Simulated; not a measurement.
# Re4Te4S4Se, r2SCAN: a self-consistent calculation at fixed positions

Program: an electronic-structure code (development build), plane waves with its own PAW datasets. The cell is a crystal's, with a point defect. It was generated, and needn't be a real material.

## Input

Lengths are in Å, energies in eV and positions fractional. Keys for the starting density, mixing and convergence are left out.

```yaml
crystal:
  lattice:
    - [0.130176, 5.243699, 5.274482]
    - [5.235204, 0.282147, 5.122512]
    - [5.377496, 5.234022, 0.139854]
  atoms:
    - { symbol: Re, position: [0.408628, 0.41269, 0.387011] }
    - { symbol: Re, position: [0.784657, 0.394357, 0.409083] }
    - { symbol: Re, position: [0.419796, 0.403458, 0.763311] }
    - { symbol: Re, position: [0.421521, 0.750885, 0.380835] }
    - { symbol: Te, position: [0.099583, 0.153214, 0.096192] }
    - { symbol: Te, position: [0.653655, 0.14094, 0.090553] }
    - { symbol: Te, position: [0.114695, 0.128542, 0.611458] }
    - { symbol: Te, position: [0.10683, 0.606371, 0.165008] }
    - { symbol: S, position: [0.606575, 0.637166, 0.651838] }
    - { symbol: S, position: [0.102463, 0.634658, 0.631737] }
    - { symbol: S, position: [0.646349, 0.641732, 0.081772] }
    - { symbol: S, position: [0.634646, 0.098606, 0.638488] }
    - { symbol: Se, position: [0.816576, 0.390699, 0.881419] }
kpoints:
  mp_grid: { grid: [3, 3, 3], shift: [0.5, 0.0, 0.0] }
magnetization:
  spin_polarized: false
scf:
  occupations: { method: fermi_dirac, width: 0.0497 }
  lower_state_search: "off"
hamiltonian:
  pseudopotentials: { kind: paw }
  xc: r2scan
basis:
  ecutwfc: 500
```

## Result

- Free energy: -80599.6102 eV per cell, -6199.9700 eV per atom (its zero depends on the PAW datasets)
- Energy extrapolated to zero smearing: -80599.5881 eV per cell
- Valence electrons: 164
- k-points at the start of the run: 14
- Spin: not polarised

Electrons near each atom are the smooth valence density's integral over a sphere (radii in Å: Re 1.40, Te 1.40, S 1.32, Se 1.40). The spheres may overlap, only waves up to 11 Å⁻¹ are summed, and the values aren't ionic charges.

| Atom | Electrons |
|---|---|
| Re 1 | 13.75 |
| Re 2 | 13.88 |
| Re 3 | 13.93 |
| Re 4 | 14.01 |
| Te 5 | 14.14 |
| Te 6 | 14.48 |
| Te 7 | 14.12 |
| Te 8 | 14.11 |
| S 9 | 5.61 |
| S 10 | 5.50 |
| S 11 | 5.66 |
| S 12 | 5.56 |
| Se 13 | 15.87 |

Long-wave Fourier components of the smooth valence density, as its integral over the cell times exp(-iG·r), in electrons:

| h k l | d, Å | Re | Im |
|---|---|---|---|
| 1 1 1 | 6.165 | -3.98 | 8.26 |
| 1 0 0 | 5.963 | -6.12 | -0.42 |
| 0 0 1 | 5.941 | -3.78 | -10.7 |
| 0 1 0 | 5.727 | -32.0 | -32.5 |
| 0 1 1 | 5.236 | 19.9 | -10.0 |
| 1 1 0 | 5.122 | 24.2 | -13.9 |
| 1 0 1 | 5.086 | 10.1 | 14.3 |
| 1 1 2 | 3.748 | 17.8 | -3.53 |
| 2 1 1 | 3.717 | 16.3 | 8.79 |
| 1 0 -1 | 3.670 | 18.4 | 12.0 |
| 1 2 1 | 3.653 | -2.71 | -4.18 |
| 1 -1 0 | 3.556 | -3.94 | 2.18 |
| 0 1 -1 | 3.510 | -5.64 | -8.68 |
| 1 2 2 | 3.203 | -19.6 | 10.9 |

This state isn't known to be the ground state.
